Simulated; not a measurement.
# Pb2Cr4Pr4, PBE: a self-consistent calculation at fixed positions

Program: an electronic-structure code (development build), plane waves with its own PAW datasets. The cell is a known structure type with other elements put in, at an estimated volume. It was generated, and needn't be a real material.

## Input

Lengths are in Å, energies in eV and positions fractional. Keys for the starting density, mixing and convergence are left out.

```yaml
crystal:
  lattice:
    - [7.6857274, 0.0, 0.0]
    - [0.0, 7.6857274, 0.0]
    - [0.0, 0.0, 3.74281035]
  atoms:
    - { symbol: Pb, position: [0.0, 0.0, 0.0] }
    - { symbol: Pb, position: [0.5, 0.5, 0.0] }
    - { symbol: Cr, position: [0.377, 0.877, 0.0] }
    - { symbol: Cr, position: [0.123, 0.377, 0.0] }
    - { symbol: Cr, position: [0.623, 0.123, 0.0] }
    - { symbol: Cr, position: [0.877, 0.623, 0.0] }
    - { symbol: Pr, position: [0.1763, 0.6763, 0.5] }
    - { symbol: Pr, position: [0.3237, 0.1763, 0.5] }
    - { symbol: Pr, position: [0.8237, 0.3237, 0.5] }
    - { symbol: Pr, position: [0.6763, 0.8237, 0.5] }
kpoints:
  mp_grid: { grid: [3, 3, 5], shift: [0.0, 0.0, 0.0] }
magnetization:
  spin_polarized: true
scf:
  occupations: { method: fermi_dirac }
hamiltonian:
  pseudopotentials: { kind: paw }
  xc: pbe
basis:
  ecutwfc: 420
```

## Result

- Free energy: -65059.7556 eV per cell, -6505.9756 eV per atom (its zero depends on the PAW datasets)
- Energy extrapolated to zero smearing: -65059.2940 eV per cell
- Valence electrons: 136
- k-points at the start of the run: 23 (the crystal's symmetry wasn't imposed)
- Spin: collinear
- Total spin moment of the cell: about 0.0 μB

Electrons near each atom are the smooth valence density's integral over a sphere (radii in Å: Pb 1.40, Cr 1.40, Pr 1.40). The spheres may overlap, only waves up to 11 Å⁻¹ are summed, and the values aren't ionic charges. The spin moments are the program's own, from other spheres that don't overlap.

| Atom | Electrons | Spin moment, μB |
|---|---|---|
| Pb 1 | 12.19 | 0.00 |
| Pb 2 | 12.19 | 0.00 |
| Cr 3 | 13.29 | 2.77 |
| Cr 4 | 13.29 | 2.77 |
| Cr 5 | 13.29 | -2.77 |
| Cr 6 | 13.29 | -2.77 |
| Pr 7 | 10.61 | -1.93 |
| Pr 8 | 10.61 | -1.93 |
| Pr 9 | 10.61 | 1.93 |
| Pr 10 | 10.61 | 1.93 |

Long-wave Fourier components of the smooth valence density, as its integral over the cell times exp(-iG·r), in electrons:

| h k l | d, Å | Re | Im |
|---|---|---|---|
| 1 1 0 | 5.435 | -10.3 | 0.00 |
| 1 -1 0 | 5.435 | -10.3 | 0.00 |
| 0 2 0 | 3.843 | 1.74 | 0.00 |
| 2 0 0 | 3.843 | 1.61 | 0.00 |
| 0 0 1 | 3.743 | 31.5 | -0.01 |
| 1 2 0 | 3.437 | 9.34 | 0.00 |
| 1 -2 0 | 3.437 | -9.34 | 0.00 |
| 2 1 0 | 3.437 | -9.40 | 0.00 |
| 2 -1 0 | 3.437 | 9.40 | 0.00 |
| 1 1 1 | 3.083 | 0.50 | 0.00 |
| 1 1 -1 | 3.083 | 0.50 | 0.00 |
| 1 -1 1 | 3.083 | 0.50 | 0.00 |
| 1 -1 -1 | 3.083 | 0.50 | 0.00 |
| 2 2 0 | 2.717 | 20.6 | 0.00 |

This state isn't known to be the ground state. An open f shell has many self-consistent states, and a run often ends in a higher one.
